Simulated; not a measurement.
# Ce2C4Co2, PBE: a self-consistent calculation at fixed positions

Program: an electronic-structure code (development build), plane waves with its own PAW datasets. The cell matches entry 1539820 of the Crystallography Open Database, at 0.999 times its volume per atom.

## Input

Lengths are in Å, energies in eV and positions fractional. Keys for the starting density, mixing and convergence are left out.

```yaml
crystal:
  lattice:
    - [3.72673932, 2.69230046, 0.0]
    - [3.72673932, -2.69230046, 0.0]
    - [1.10446456, 0.0, -5.27297371]
  atoms:
    - { symbol: Ce, position: [0.073, 0.927, 0.0] }
    - { symbol: Ce, position: [0.927, 0.073, 0.5] }
    - { symbol: C, position: [0.593, 0.963, 0.172] }
    - { symbol: C, position: [0.963, 0.593, 0.672] }
    - { symbol: Co, position: [0.7654, 0.6224, 0.9425] }
    - { symbol: Co, position: [0.6224, 0.7654, 0.4425] }
    - { symbol: C, position: [0.853, 0.997, 0.019] }
    - { symbol: C, position: [0.997, 0.853, 0.519] }
kpoints:
  mp_grid: { grid: [4, 4, 4], shift: [0.5, 0.5, 0.0] }
magnetization:
  spin_polarized: true
scf:
  occupations: { method: cold, width: 0.0329 }
hamiltonian:
  pseudopotentials: { kind: paw }
  xc: pbe
basis:
  ecutwfc: 420
```

## Result

- Free energy: -24230.0537 eV per cell, -3028.7567 eV per atom (its zero depends on the PAW datasets)
- Energy extrapolated to zero smearing: -24230.0536 eV per cell
- Valence electrons: 74
- k-points at the start of the run: 22
- Spin: collinear, with every site's spin moment under 0.01 μB

Electrons near each atom are the smooth valence density's integral over a sphere (radii in Å: Ce 1.40, C 1.06, Co 1.39). The spheres may overlap, only waves up to 11 Å⁻¹ are summed, and the values aren't ionic charges.

| Atom | Electrons |
|---|---|
| Ce 1 | 13.00 |
| Ce 2 | 13.00 |
| C 3 | 4.67 |
| C 4 | 4.67 |
| Co 5 | 17.89 |
| Co 6 | 17.89 |
| C 7 | 7.83 |
| C 8 | 7.83 |

Long-wave Fourier components of the smooth valence density, as its integral over the cell times exp(-iG·r), in electrons:

| h k l | d, Å | Re | Im |
|---|---|---|---|
| 0 1 0 | 4.332 | 10.4 | 29.8 |
| 1 0 0 | 4.332 | 10.4 | 29.8 |
| 1 1 0 | 3.648 | -10.1 | -10.9 |
| 0 1 1 | 3.567 | -6.62 | -9.57 |
| 1 0 1 | 3.567 | 6.62 | 9.57 |
| 0 1 -1 | 3.164 | -7.24 | 6.51 |
| 1 0 -1 | 3.164 | 7.24 | -6.51 |
| 1 -1 0 | 2.692 | 20.3 | 0.00 |
| 0 0 2 | 2.636 | 27.6 | 11.2 |
| 1 -1 1 | 2.398 | 8.72 | -16.6 |
| 1 -1 -1 | 2.398 | -8.72 | -16.6 |
| 1 0 2 | 2.385 | -7.04 | 9.32 |
| 0 1 2 | 2.385 | -7.04 | 9.32 |
| 1 1 2 | 2.381 | 9.16 | -16.9 |

This state isn't known to be the ground state. An open f shell has many self-consistent states, and a run often ends in a higher one.
